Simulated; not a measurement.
# Co2Ca2S2O2, HSE06: a self-consistent calculation at fixed positions

Program: an electronic-structure code (development build), plane waves with its own PAW datasets. The cell is a known structure type with other elements put in, at an estimated volume. It was generated, and needn't be a real material.

## Input

Lengths are in Å, energies in eV and positions fractional. Keys for the starting density, mixing and convergence are left out.

```yaml
crystal:
  lattice:
    - [1.875991, 3.249311, 0.0]
    - [-1.875991, 3.249311, 0.0]
    - [0.0, 0.0, 11.349248]
  atoms:
    - { symbol: Co, position: [0.0, 0.0, 0.44016] }
    - { symbol: Co, position: [0.0, 0.0, 0.94016] }
    - { symbol: Ca, position: [0.33333, 0.33334, 0.70707] }
    - { symbol: Ca, position: [0.66667, 0.66666, 0.20707] }
    - { symbol: S, position: [0.66667, 0.66666, 0.52821] }
    - { symbol: S, position: [0.33333, 0.33334, 0.02821] }
    - { symbol: O, position: [0.0, 0.0, 0.2756] }
    - { symbol: O, position: [0.0, 0.0, 0.7756] }
kpoints:
  mp_grid: { grid: [4, 4, 1], shift: [0, 0, 0] }
magnetization:
  spin_polarized: false
scf:
  occupations: { method: fermi_dirac }
hamiltonian:
  pseudopotentials: { kind: paw }
  xc: hse06
basis:
  ecutwfc: 420
```

## Result

The hybrid ran on the mesh above. Its free energy and density were then corrected to a 6×6×2 mesh, by adding the change that a PBE run showed between the two meshes.

- Free energy: -16827.4618 eV per cell, -2103.4327 eV per atom (its zero depends on the PAW datasets)
- Valence electrons: 78
- k-points at the start of the run: 4
- Spin: not polarised

Electrons near each atom are the smooth valence density's integral over a sphere (radii in Å: Co 1.39, Ca 1.40, S 1.32, O 0.95). The spheres may overlap, only waves up to 11 Å⁻¹ are summed, and the values aren't ionic charges.

| Atom | Electrons |
|---|---|
| Co 1 | 16.68 |
| Co 2 | 16.68 |
| Ca 3 | 8.51 |
| Ca 4 | 8.51 |
| S 5 | 5.39 |
| S 6 | 5.39 |
| O 7 | 5.71 |
| O 8 | 5.71 |

Long-wave Fourier components of the smooth valence density, as its integral over the cell times exp(-iG·r), in electrons:

| h k l | d, Å | Re | Im |
|---|---|---|---|
| 0 0 2 | 5.675 | 6.84 | 12.9 |
| 0 1 0 | 3.249 | 26.7 | 0.00 |
| 1 0 0 | 3.249 | 26.7 | 0.00 |
| 1 1 0 | 3.249 | 26.7 | 0.00 |
| 0 1 1 | 3.124 | 8.80 | -2.16 |
| 0 1 -1 | 3.124 | -8.80 | -2.16 |
| 1 0 1 | 3.124 | 8.80 | -2.16 |
| 1 0 -1 | 3.124 | -8.80 | -2.16 |
| 1 1 1 | 3.124 | -8.80 | 2.16 |
| 1 1 -1 | 3.124 | 8.80 | 2.16 |
| 0 0 4 | 2.837 | 17.5 | 25.5 |
| 0 1 2 | 2.820 | 11.8 | 22.8 |
| 0 1 -2 | 2.820 | 11.8 | -22.8 |
| 1 0 2 | 2.820 | 11.8 | 22.8 |

This state isn't known to be the ground state.
